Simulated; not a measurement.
# Cu4Si4Sm4, r2SCAN: a self-consistent calculation at fixed positions

Program: an electronic-structure code (development build), plane waves with its own PAW datasets. The cell matches entry 1542216 of the Crystallography Open Database, at 0.992 times its volume per atom.

## Input

Lengths are in Å, energies in eV and positions fractional. Keys for the starting density, mixing and convergence are left out.

```yaml
crystal:
  lattice:
    - [2.08696709, 3.61473671, 0.0]
    - [6.26090127, -3.61473671, 0.0]
    - [0.0, 0.0, 7.64872192]
  atoms:
    - { symbol: Cu, position: [0.0, 0.3333, 0.25], spin: 1.0 }
    - { symbol: Cu, position: [0.5, 0.8333, 0.25], spin: -1.0 }
    - { symbol: Cu, position: [0.49995, 0.16665, 0.75], spin: 1.0 }
    - { symbol: Cu, position: [0.99995, 0.66665, 0.75], spin: -1.0 }
    - { symbol: Si, position: [0.0, 0.3333, 0.75] }
    - { symbol: Si, position: [0.5, 0.8333, 0.75] }
    - { symbol: Si, position: [0.49995, 0.16665, 0.25] }
    - { symbol: Si, position: [0.99995, 0.66665, 0.25] }
    - { symbol: Sm, position: [0.0, 0.0, 0.0], spin: 5.0 }
    - { symbol: Sm, position: [0.5, 0.5, 0.0], spin: -5.0 }
    - { symbol: Sm, position: [0.0, 0.0, 0.5], spin: 5.0 }
    - { symbol: Sm, position: [0.5, 0.5, 0.5], spin: -5.0 }
kpoints:
  mp_grid: { grid: [4, 3, 3], shift: [0.5, 0.5, 0.5] }
magnetization:
  spin_polarized: true
scf:
  occupations: { method: fermi_dirac, width: 0.0206 }
hamiltonian:
  pseudopotentials: { kind: paw }
  xc: r2scan
basis:
  ecutwfc: 500
```

## Result

- Free energy: -62120.4499 eV per cell, -5176.7042 eV per atom (its zero depends on the PAW datasets)
- Energy extrapolated to zero smearing: -62120.4374 eV per cell
- Valence electrons: 156
- k-points at the start of the run: 12
- Spin: collinear
- Total spin moment of the cell: about 0.0 μB

Electrons near each atom are the smooth valence density's integral over a sphere (radii in Å: Cu 1.40, Si 1.40, Sm 1.40). The spheres may overlap, only waves up to 11 Å⁻¹ are summed, and the values aren't ionic charges. The spin moments are the program's own, from other spheres that don't overlap.

| Atom | Electrons | Spin moment, μB |
|---|---|---|
| Cu 1 | 18.81 | 0.00 |
| Cu 2 | 18.81 | 0.00 |
| Cu 3 | 18.81 | 0.00 |
| Cu 4 | 18.81 | 0.00 |
| Si 5 | 3.48 | 0.01 |
| Si 6 | 3.48 | -0.01 |
| Si 7 | 3.48 | -0.01 |
| Si 8 | 3.48 | 0.01 |
| Sm 9 | 13.71 | 5.41 |
| Sm 10 | 13.71 | -5.41 |
| Sm 11 | 13.71 | 5.41 |
| Sm 12 | 13.71 | -5.41 |

Long-wave Fourier components of the smooth valence density, as its integral over the cell times exp(-iG·r), in electrons:

| h k l | d, Å | Re | Im |
|---|---|---|---|
| 0 0 2 | 3.824 | -29.2 | 0.00 |
| 1 -1 0 | 3.615 | 5.80 | 0.00 |
| 0 2 0 | 3.615 | 5.73 | -0.01 |
| 1 1 0 | 3.615 | 5.73 | -0.01 |
| 1 -1 1 | 3.268 | 47.5 | 0.00 |
| 1 -1 -1 | 3.268 | -47.5 | 0.00 |
| 0 2 1 | 3.268 | 47.5 | 0.01 |
| 0 2 -1 | 3.268 | -47.5 | -0.01 |
| 1 1 1 | 3.268 | -47.5 | -0.01 |
| 1 1 -1 | 3.268 | 47.5 | 0.01 |
| 1 -1 2 | 2.627 | 58.7 | 0.00 |
| 1 -1 -2 | 2.627 | 58.7 | 0.00 |
| 0 2 2 | 2.627 | 58.7 | 0.01 |
| 0 2 -2 | 2.627 | 58.7 | 0.01 |

A later search on this cell and these settings reached a state 1.4 meV per atom lower, so the state above isn't the ground state. An open f shell has many self-consistent states, and a run often ends in a higher one.
